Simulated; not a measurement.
# Ge4Ag2Fe4, PBE: a self-consistent calculation at fixed positions

Program: an electronic-structure code (development build), plane waves with its own PAW datasets. The cell is a known structure type with other elements put in, at an estimated volume. It was generated, and needn't be a real material.

## Input

Lengths are in Å, energies in eV and positions fractional. Keys for the starting density, mixing and convergence are left out.

```yaml
crystal:
  lattice:
    - [5.1469, 0.0, 0.0]
    - [0.0, 4.1047, 0.0]
    - [0.0, 0.0, 7.006939]
  atoms:
    - { symbol: Ge, position: [0.25, 0.5, 0.803] }
    - { symbol: Ge, position: [0.75, 0.5, 0.197] }
    - { symbol: Ag, position: [0.0, 0.0, 0.0] }
    - { symbol: Ag, position: [0.5, 0.0, 0.0] }
    - { symbol: Fe, position: [0.25, 0.5, 0.154] }
    - { symbol: Fe, position: [0.75, 0.5, 0.846] }
    - { symbol: Fe, position: [0.0, 0.5, 0.5] }
    - { symbol: Fe, position: [0.5, 0.5, 0.5] }
    - { symbol: Ge, position: [0.25, 0.0, 0.374] }
    - { symbol: Ge, position: [0.75, 0.0, 0.626] }
kpoints:
  mp_grid: { grid: [4, 5, 3], shift: [0.0, 0.5, 0.0] }
magnetization:
  spin_polarized: false
scf:
  occupations: { method: fermi_dirac }
  lower_state_search: "off"
hamiltonian:
  pseudopotentials: { kind: paw }
  xc: pbe
basis:
  ecutwfc: 420
```

## Result

- Free energy: -50281.7127 eV per cell, -5028.1713 eV per atom (its zero depends on the PAW datasets)
- Energy extrapolated to zero smearing: -50281.5301 eV per cell
- Valence electrons: 158
- k-points at the start of the run: 18
- Spin: not polarised

Electrons near each atom are the smooth valence density's integral over a sphere (radii in Å: Ge 1.40, Ag 1.40, Fe 1.40). The spheres may overlap, only waves up to 11 Å⁻¹ are summed, and the values aren't ionic charges.

| Atom | Electrons |
|---|---|
| Ge 1 | 13.08 |
| Ge 2 | 13.08 |
| Ag 3 | 18.36 |
| Ag 4 | 18.36 |
| Fe 5 | 15.94 |
| Fe 6 | 15.94 |
| Fe 7 | 15.88 |
| Fe 8 | 15.88 |
| Ge 9 | 12.95 |
| Ge 10 | 12.95 |

Long-wave Fourier components of the smooth valence density, as its integral over the cell times exp(-iG·r), in electrons:

| h k l | d, Å | Re | Im |
|---|---|---|---|
| 0 0 1 | 7.007 | 12.3 | 0.00 |
| 1 0 1 | 4.148 | -16.7 | 0.00 |
| 1 0 -1 | 4.148 | 16.7 | 0.00 |
| 0 1 0 | 4.105 | -22.9 | 0.00 |
| 0 1 1 | 3.542 | 17.2 | 0.00 |
| 0 1 -1 | 3.542 | 17.2 | 0.00 |
| 0 0 2 | 3.503 | 27.2 | 0.00 |
| 1 1 1 | 2.918 | -12.9 | 0.00 |
| 1 1 -1 | 2.918 | 12.9 | 0.00 |
| 1 -1 1 | 2.918 | -12.9 | 0.00 |
| 1 -1 -1 | 2.918 | 12.9 | 0.00 |
| 1 0 2 | 2.896 | 9.45 | 0.00 |
| 1 0 -2 | 2.896 | -9.45 | 0.00 |
| 0 1 2 | 2.665 | 23.2 | 0.00 |

This state isn't known to be the ground state.
